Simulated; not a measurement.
# HoPr3, r2SCAN: a self-consistent calculation at fixed positions

Program: an electronic-structure code (development build), plane waves with its own PAW datasets. The cell is a known structure type with other elements put in, at an estimated volume. It was generated, and needn't be a real material.

## Input

Lengths are in Å, energies in eV and positions fractional. Keys for the starting density, mixing and convergence are left out.

```yaml
crystal:
  lattice:
    - [4.857593, 0.0, 0.0]
    - [0.0, 4.857593, 0.0]
    - [0.0, 0.0, 4.857593]
  atoms:
    - { symbol: Ho, position: [0.0, 0.0, 0.0] }
    - { symbol: Pr, position: [0.0, 0.5, 0.5] }
    - { symbol: Pr, position: [0.5, 0.0, 0.5] }
    - { symbol: Pr, position: [0.5, 0.5, 0.0] }
kpoints:
  mp_grid: { grid: [4, 4, 4], shift: [0.5, 0.5, 0.5] }
magnetization:
  spin_polarized: false
scf:
  occupations: { method: methfessel_paxton, width: 0.2549 }
hamiltonian:
  pseudopotentials: { kind: paw }
  xc: r2scan
basis:
  ecutwfc: 500
```

## Result

- Free energy: -32169.7961 eV per cell, -8042.4490 eV per atom (its zero depends on the PAW datasets)
- Energy extrapolated to zero smearing: -32169.7727 eV per cell
- Valence electrons: 60
- k-points at the start of the run: 32 (the crystal's symmetry wasn't imposed)
- Spin: not polarised

Electrons near each atom are the smooth valence density's integral over a sphere (radii in Å: Ho 1.40, Pr 1.40). The spheres may overlap, only waves up to 11 Å⁻¹ are summed, and the values aren't ionic charges.

| Atom | Electrons |
|---|---|
| Ho 1 | 19.01 |
| Pr 2 | 10.56 |
| Pr 3 | 10.56 |
| Pr 4 | 10.56 |

Long-wave Fourier components of the smooth valence density, as its integral over the cell times exp(-iG·r), in electrons:

| h k l | d, Å | Re | Im |
|---|---|---|---|
| 0 0 1 | 4.858 | 8.16 | 0.00 |
| 0 1 0 | 4.858 | 8.16 | 0.00 |
| 1 0 0 | 4.858 | 8.16 | 0.00 |
| 0 1 1 | 3.435 | 8.11 | 0.00 |
| 0 1 -1 | 3.435 | 8.10 | 0.00 |
| 1 0 1 | 3.435 | 8.11 | 0.00 |
| 1 0 -1 | 3.435 | 8.10 | 0.00 |
| 1 1 0 | 3.435 | 8.11 | 0.00 |
| 1 -1 0 | 3.435 | 8.10 | 0.00 |
| 1 1 1 | 2.804 | 27.8 | 0.00 |
| 1 1 -1 | 2.804 | 27.7 | 0.00 |
| 1 -1 1 | 2.804 | 27.7 | 0.00 |
| 1 -1 -1 | 2.804 | 27.7 | 0.00 |
| 0 0 2 | 2.429 | 23.0 | 0.00 |

This state isn't known to be the ground state.
